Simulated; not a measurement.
# CCe3InBa2Au4Sn4, r2SCAN: a self-consistent calculation at fixed positions

Program: an electronic-structure code (development build), plane waves with its own PAW datasets. The cell is a stack of two films. It was generated, and needn't be a real material.

## Input

Lengths are in Å, energies in eV and positions fractional. Keys for the starting density, mixing and convergence are left out.

```yaml
crystal:
  lattice:
    - [4.808793, -0.012527, 0.006558]
    - [0.012527, -4.905521, -0.205348]
    - [0.02211, 0.692338, 15.796468]
  atoms:
    - { symbol: C, position: [0.850654, 0.874199, 0.083659] }
    - { symbol: Ce, position: [0.819006, 0.376187, 0.085075] }
    - { symbol: Ce, position: [0.333582, 0.887675, 0.081212] }
    - { symbol: Ce, position: [0.831856, 0.881856, 0.244711] }
    - { symbol: In, position: [0.342044, 0.400662, 0.247298] }
    - { symbol: Ba, position: [0.25406, 0.151398, 0.763152] }
    - { symbol: Ba, position: [0.74579, 0.645811, 0.461894] }
    - { symbol: Au, position: [0.244963, 0.13894, 0.388395] }
    - { symbol: Au, position: [0.765438, 0.640436, 0.845642] }
    - { symbol: Au, position: [0.244342, 0.651929, 0.61227] }
    - { symbol: Au, position: [0.751118, 0.139, 0.617625] }
    - { symbol: Sn, position: [0.245222, 0.15248, 0.531031] }
    - { symbol: Sn, position: [0.744049, 0.648386, 0.694096] }
    - { symbol: Sn, position: [0.233228, 0.650631, 0.92988] }
    - { symbol: Sn, position: [0.764454, 0.146857, 0.927703] }
kpoints:
  mp_grid: { grid: [4, 4, 2], shift: [0.0, 0.5, 0.0] }
magnetization:
  spin_polarized: false
scf:
  occupations: { method: gaussian, width: 0.0235 }
  lower_state_search: standard
hamiltonian:
  pseudopotentials: { kind: paw }
  xc: r2scan
basis:
  ecutwfc: 500
```

## Result

- Free energy: -114372.2580 eV per cell, -7624.8172 eV per atom (its zero depends on the PAW datasets)
- Energy extrapolated to zero smearing: -114372.2560 eV per cell
- Valence electrons: 205
- k-points at the start of the run: 16
- Spin: not polarised

Electrons near each atom are the smooth valence density's integral over a sphere (radii in Å: C 1.06, Ce 1.40, In 1.40, Ba 1.40, Au 1.40, Sn 1.40). The spheres may overlap, only waves up to 11 Å⁻¹ are summed, and the values aren't ionic charges.

| Atom | Electrons |
|---|---|
| C 1 | 3.76 |
| Ce 2 | 9.56 |
| Ce 3 | 9.61 |
| Ce 4 | 9.30 |
| In 5 | 11.54 |
| Ba 6 | 7.43 |
| Ba 7 | 7.38 |
| Au 8 | 18.13 |
| Au 9 | 18.15 |
| Au 10 | 18.02 |
| Au 11 | 18.01 |
| Sn 12 | 12.71 |
| Sn 13 | 12.56 |
| Sn 14 | 12.46 |
| Sn 15 | 12.43 |

Long-wave Fourier components of the smooth valence density, as its integral over the cell times exp(-iG·r), in electrons:

| h k l | d, Å | Re | Im |
|---|---|---|---|
| 0 0 1 | 15.754 | -9.62 | 24.9 |
| 0 0 2 | 7.877 | 8.33 | -11.3 |
| 0 0 3 | 5.251 | 8.11 | 27.1 |
| 0 1 0 | 4.892 | 1.20 | 1.95 |
| 1 0 0 | 4.809 | 4.04 | 1.08 |
| 0 1 -1 | 4.789 | 6.84 | 30.4 |
| 1 0 1 | 4.603 | -20.9 | 26.7 |
| 1 0 -1 | 4.595 | 26.9 | 21.0 |
| 0 1 1 | 4.562 | -28.8 | 5.09 |
| 0 1 -2 | 4.325 | 9.00 | -7.05 |
| 1 0 2 | 4.110 | 8.66 | -11.4 |
| 1 0 -2 | 4.099 | -0.92 | -14.3 |
| 0 1 2 | 4.005 | 16.5 | -10.2 |
| 0 0 4 | 3.938 | -31.3 | 0.20 |

This state isn't known to be the ground state.
